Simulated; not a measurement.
# MoSr2O6Co, LDA: a self-consistent calculation at fixed positions

Program: an electronic-structure code (development build), plane waves with its own PAW datasets. The cell is a known structure type with other elements put in, at an estimated volume. It was generated, and needn't be a real material.

## Input

Lengths are in Å, energies in eV and positions fractional. Keys for the starting density, mixing and convergence are left out.

```yaml
crystal:
  lattice:
    - [0.0, 3.92893065, 3.92893065]
    - [3.92893065, 0.0, 3.92893065]
    - [3.92893065, 3.92893065, 0.0]
  atoms:
    - { symbol: Mo, position: [0.0, 0.0, 0.0] }
    - { symbol: Sr, position: [0.25, 0.25, 0.25] }
    - { symbol: Sr, position: [0.75, 0.75, 0.75] }
    - { symbol: O, position: [0.75, 0.25, 0.25] }
    - { symbol: O, position: [0.25, 0.75, 0.25] }
    - { symbol: O, position: [0.25, 0.75, 0.75] }
    - { symbol: O, position: [0.75, 0.25, 0.75] }
    - { symbol: O, position: [0.25, 0.25, 0.75] }
    - { symbol: O, position: [0.75, 0.75, 0.25] }
    - { symbol: Co, position: [0.5, 0.5, 0.5] }
kpoints:
  mp_grid: { grid: [4, 4, 4], shift: [0.0, 0.0, 0.0] }
magnetization:
  spin_polarized: false
scf:
  occupations: { method: fermi_dirac }
  lower_state_search: "off"
hamiltonian:
  pseudopotentials: { kind: paw }
  xc: lda
basis:
  ecutwfc: 420
```

## Result

- Free energy: -20133.7188 eV per cell, -2013.3719 eV per atom (its zero depends on the PAW datasets)
- Energy extrapolated to zero smearing: -20133.6419 eV per cell
- Valence electrons: 87
- k-points at the start of the run: 8
- Spin: not polarised

Electrons near each atom are the smooth valence density's integral over a sphere (radii in Å: Mo 1.40, Sr 1.40, O 0.95, Co 1.39). The spheres may overlap, only waves up to 11 Å⁻¹ are summed, and the values aren't ionic charges.

| Atom | Electrons |
|---|---|
| Mo 1 | 13.45 |
| Sr 2 | 8.03 |
| Sr 3 | 8.03 |
| O 4 | 5.67 |
| O 5 | 5.67 |
| O 6 | 5.67 |
| O 7 | 5.67 |
| O 8 | 5.67 |
| O 9 | 5.67 |
| Co 10 | 17.43 |

Long-wave Fourier components of the smooth valence density, as its integral over the cell times exp(-iG·r), in electrons:

| h k l | d, Å | Re | Im |
|---|---|---|---|
| 0 1 0 | 4.537 | -4.30 | 0.00 |
| 1 0 0 | 4.537 | -4.30 | 0.00 |
| 1 1 1 | 4.537 | -4.30 | 0.00 |
| 0 0 1 | 4.537 | -4.30 | 0.00 |
| 0 1 1 | 3.929 | 21.4 | 0.00 |
| 1 0 1 | 3.929 | 21.4 | 0.00 |
| 1 1 0 | 3.929 | 21.4 | 0.00 |
| 1 1 2 | 2.778 | 18.8 | 0.00 |
| 1 -1 0 | 2.778 | 18.8 | 0.00 |
| 0 1 -1 | 2.778 | 18.8 | 0.00 |
| 1 0 -1 | 2.778 | 18.8 | 0.00 |
| 1 2 1 | 2.778 | 18.8 | 0.00 |
| 2 1 1 | 2.778 | 18.8 | 0.00 |
| 0 2 1 | 2.369 | -5.23 | 0.00 |

This state isn't known to be the ground state.
